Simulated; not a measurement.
# O2S2La2Cu2, r2SCAN: a self-consistent calculation at fixed positions

Program: an electronic-structure code (development build), plane waves with its own PAW datasets. The cell is strained, with displaced atoms. It was generated, and needn't be a real material.

## Input

Lengths are in Å, energies in eV and positions fractional. Keys for the starting density, mixing and convergence are left out.

```yaml
crystal:
  lattice:
    - [3.977759, 0.027611, 0.02843]
    - [0.027611, 3.948161, -0.009688]
    - [0.060594, -0.020648, 8.516081]
  atoms:
    - { symbol: O, position: [0.271327, 0.786916, 0.990888] }
    - { symbol: O, position: [0.736481, 0.219762, 0.00554] }
    - { symbol: S, position: [0.225701, 0.225347, 0.668606] }
    - { symbol: S, position: [0.739036, 0.771606, 0.346967] }
    - { symbol: La, position: [0.268772, 0.290961, 0.157784] }
    - { symbol: La, position: [0.786008, 0.753056, 0.858806] }
    - { symbol: Cu, position: [0.205962, 0.806257, 0.49449] }
    - { symbol: Cu, position: [0.772734, 0.227829, 0.499883] }
kpoints:
  mp_grid: { grid: [5, 5, 2], shift: [0.0, 0.5, 0.0] }
magnetization:
  spin_polarized: true
scf:
  occupations: { method: fermi_dirac }
hamiltonian:
  pseudopotentials: { kind: paw }
  xc: r2scan
basis:
  ecutwfc: 500
```

## Result

- Free energy: -28752.7761 eV per cell, -3594.0970 eV per atom (its zero depends on the PAW datasets)
- Energy extrapolated to zero smearing: -28752.7761 eV per cell
- Valence electrons: 84
- k-points at the start of the run: 26
- Spin: collinear, with every site's spin moment under 0.01 μB

Electrons near each atom are the smooth valence density's integral over a sphere (radii in Å: O 0.95, S 1.32, La 1.40, Cu 1.40). The spheres may overlap, only waves up to 11 Å⁻¹ are summed, and the values aren't ionic charges.

| Atom | Electrons |
|---|---|
| O 1 | 5.77 |
| O 2 | 5.77 |
| S 3 | 5.49 |
| S 4 | 5.55 |
| La 5 | 8.24 |
| La 6 | 8.37 |
| Cu 7 | 18.81 |
| Cu 8 | 18.76 |

Long-wave Fourier components of the smooth valence density, as the integral over the cell of the density times exp(-iG·r), in electrons:

| h k l | d, Å | Re | Im |
|---|---|---|---|
| 0 0 1 | 8.515 | -19.4 | -0.77 |
| 0 0 2 | 4.258 | 36.2 | 2.17 |
| 1 0 0 | 3.977 | 6.57 | 0.41 |
| 0 1 0 | 3.948 | 9.77 | -0.68 |
| 1 0 1 | 3.623 | -9.94 | 1.65 |
| 0 1 -1 | 3.588 | -4.21 | -0.06 |
| 1 0 -1 | 3.584 | -4.82 | -2.23 |
| 0 1 1 | 3.575 | -9.15 | 2.18 |
| 1 0 2 | 2.927 | -5.07 | 2.68 |
| 0 1 -2 | 2.902 | 22.2 | -1.07 |
| 0 1 2 | 2.888 | -4.24 | 1.60 |
| 1 0 -2 | 2.886 | 14.5 | 0.65 |
| 0 0 3 | 2.838 | -21.8 | -0.86 |
| 1 1 0 | 2.822 | 25.2 | 0.10 |

This state isn't known to be the ground state.
